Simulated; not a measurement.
# BaCuC2O6, a composed functional: a self-consistent calculation at fixed positions

Program: an electronic-structure code (development build), plane waves with its own PAW datasets. The cell is a known structure type with other elements put in, at an estimated volume. It was generated, and needn't be a real material.

## Input

Lengths are in Å, energies in eV and positions fractional. Keys for the starting density, mixing and convergence are left out.

```yaml
crystal:
  lattice:
    - [4.91819484, 0.0, 0.0]
    - [-2.45909742, 4.25928246, 0.0]
    - [0.0, -2.83951834, 5.47445467]
  atoms:
    - { symbol: Ba, position: [0.0, 0.0, 0.0] }
    - { symbol: Cu, position: [0.5, 0.0, 0.5] }
    - { symbol: C, position: [0.2392, 0.4784, 0.7176] }
    - { symbol: C, position: [0.7608, 0.5216, 0.2824] }
    - { symbol: O, position: [0.4056, 0.3542, 0.7248] }
    - { symbol: O, position: [0.3706, 0.7762, 0.7248] }
    - { symbol: O, position: [0.9486, 0.3192, 0.7248] }
    - { symbol: O, position: [0.6294, 0.6808, 0.2752] }
    - { symbol: O, position: [0.0514, 0.6458, 0.2752] }
    - { symbol: O, position: [0.5944, 0.2238, 0.2752] }
kpoints:
  mp_grid: { grid: [5, 5, 4], shift: [0.0, 0.0, 0.0] }
magnetization:
  spin_polarized: false
scf:
  occupations: { method: fermi_dirac }
  lower_state_search: "off"
hamiltonian:
  pseudopotentials: { kind: paw }
  xc: { exchange: { b88: 0.13, pbe: 0.87 }, correlation: pbesol }
basis:
  ecutwfc: 420
```

## Result

- Free energy: -16512.3257 eV per cell, -1651.2326 eV per atom (its zero depends on the PAW datasets)
- Energy extrapolated to zero smearing: -16512.2555 eV per cell
- Valence electrons: 73
- k-points at the start of the run: 33
- Spin: not polarised

Electrons near each atom are the smooth valence density's integral over a sphere (radii in Å: Ba 1.40, Cu 1.40, C 1.06, O 0.95). The spheres may overlap, only waves up to 11 Å⁻¹ are summed, and the values aren't ionic charges.

| Atom | Electrons |
|---|---|
| Ba 1 | 7.32 |
| Cu 2 | 18.94 |
| C 3 | 6.41 |
| C 4 | 6.41 |
| O 5 | 6.05 |
| O 6 | 6.05 |
| O 7 | 6.05 |
| O 8 | 6.05 |
| O 9 | 6.05 |
| O 10 | 6.05 |

Long-wave Fourier components of the smooth valence density, as its integral over the cell times exp(-iG·r), in electrons:

| h k l | d, Å | Re | Im |
|---|---|---|---|
| 0 0 1 | 5.474 | -16.8 | 0.00 |
| 1 0 0 | 4.123 | -16.3 | 0.00 |
| 1 -1 0 | 4.123 | -16.3 | 0.00 |
| 0 1 -1 | 4.123 | -16.3 | 0.00 |
| 1 0 -1 | 3.781 | 6.98 | 0.00 |
| 1 -1 1 | 3.781 | 6.98 | 0.00 |
| 0 1 0 | 3.781 | 6.98 | 0.00 |
| 1 0 1 | 2.956 | 30.8 | 0.00 |
| 1 -1 -1 | 2.956 | 30.8 | 0.00 |
| 0 1 -2 | 2.956 | 30.8 | 0.00 |
| 0 0 2 | 2.737 | -10.9 | 0.00 |
| 1 0 -2 | 2.601 | -2.99 | 0.00 |
| 1 -1 2 | 2.601 | -2.99 | 0.00 |
| 0 1 1 | 2.601 | -2.99 | 0.00 |

This state isn't known to be the ground state.
